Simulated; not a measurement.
# Cd2H4O4, r2SCAN: a self-consistent calculation at fixed positions

Program: an electronic-structure code (development build), plane waves with its own PAW datasets. The cell comes from a database entry, at a slightly scaled volume.

## Input

Lengths are in Å, energies in eV and positions fractional. Keys for the starting density, mixing and convergence are left out.

```yaml
crystal:
  lattice:
    - [-0.089716, 0.0, 3.380809]
    - [5.627396, 0.0, 0.0]
    - [2.76884, 5.078466, 1.690404]
  atoms:
    - { symbol: Cd, position: [0.84746, 0.84746, 0.30508] }
    - { symbol: Cd, position: [0.15254, 0.15254, 0.69492] }
    - { symbol: H, position: [0.162532, 0.675914, 0.67609] }
    - { symbol: H, position: [0.838622, 0.352004, 0.32391] }
    - { symbol: H, position: [0.832, 0.5, 0.0] }
    - { symbol: O, position: [0.489, 0.115, 0.0] }
    - { symbol: O, position: [0.2154, 0.5994, 0.5592] }
    - { symbol: O, position: [0.7746, 0.1586, 0.4408] }
    - { symbol: H, position: [0.25, 0.666, 0.0] }
    - { symbol: O, position: [0.942, 0.687, 0.0] }
kpoints:
  mp_grid: { grid: [6, 4, 4], shift: [0.5, 0.0, 0.5] }
magnetization:
  spin_polarized: false
scf:
  occupations: { method: fermi_dirac }
  lower_state_search: "off"
hamiltonian:
  pseudopotentials: { kind: paw }
  xc: r2scan
total_charge: 1
basis:
  ecutwfc: 500
```

## Result

- Free energy: -18879.7519 eV per cell, -1887.9752 eV per atom (its zero depends on the PAW datasets)
- Energy extrapolated to zero smearing: -18879.6840 eV per cell
- Valence electrons: 67
- k-points at the start of the run: 48
- Spin: not polarised

Electrons near each atom are the smooth valence density's integral over a sphere (radii in Å: Cd 1.40, H 0.66, O 0.95). The spheres may overlap, only waves up to 11 Å⁻¹ are summed, and the values aren't ionic charges.

| Atom | Electrons |
|---|---|
| Cd 1 | 18.63 |
| Cd 2 | 18.63 |
| H 3 | 1.07 |
| H 4 | 1.07 |
| H 5 | 0.73 |
| O 6 | 5.40 |
| O 7 | 5.81 |
| O 8 | 5.81 |
| H 9 | 0.84 |
| O 10 | 5.84 |

Long-wave Fourier components of the smooth valence density, as its integral over the cell times exp(-iG·r), in electrons:

| h k l | d, Å | Re | Im |
|---|---|---|---|
| 0 0 1 | 5.079 | -10.1 | 0.00 |
| 0 1 1 | 4.921 | 18.1 | 0.58 |
| 0 1 0 | 4.921 | 18.1 | 0.58 |
| 1 0 0 | 3.208 | 18.4 | 1.31 |
| 1 0 1 | 3.208 | 18.4 | 1.31 |
| 1 -1 0 | 2.932 | 15.0 | -1.93 |
| 0 1 2 | 2.901 | -20.1 | 4.74 |
| 0 1 -1 | 2.901 | -20.1 | 4.74 |
| 1 1 1 | 2.864 | 12.6 | -0.42 |
| 0 2 1 | 2.813 | 24.9 | 1.00 |
| 1 -1 1 | 2.539 | -5.59 | -11.7 |
| 1 -1 -1 | 2.539 | -5.59 | -11.7 |
| 0 0 2 | 2.539 | -4.43 | 0.00 |
| 1 1 0 | 2.495 | -8.08 | 10.2 |

This state isn't known to be the ground state.
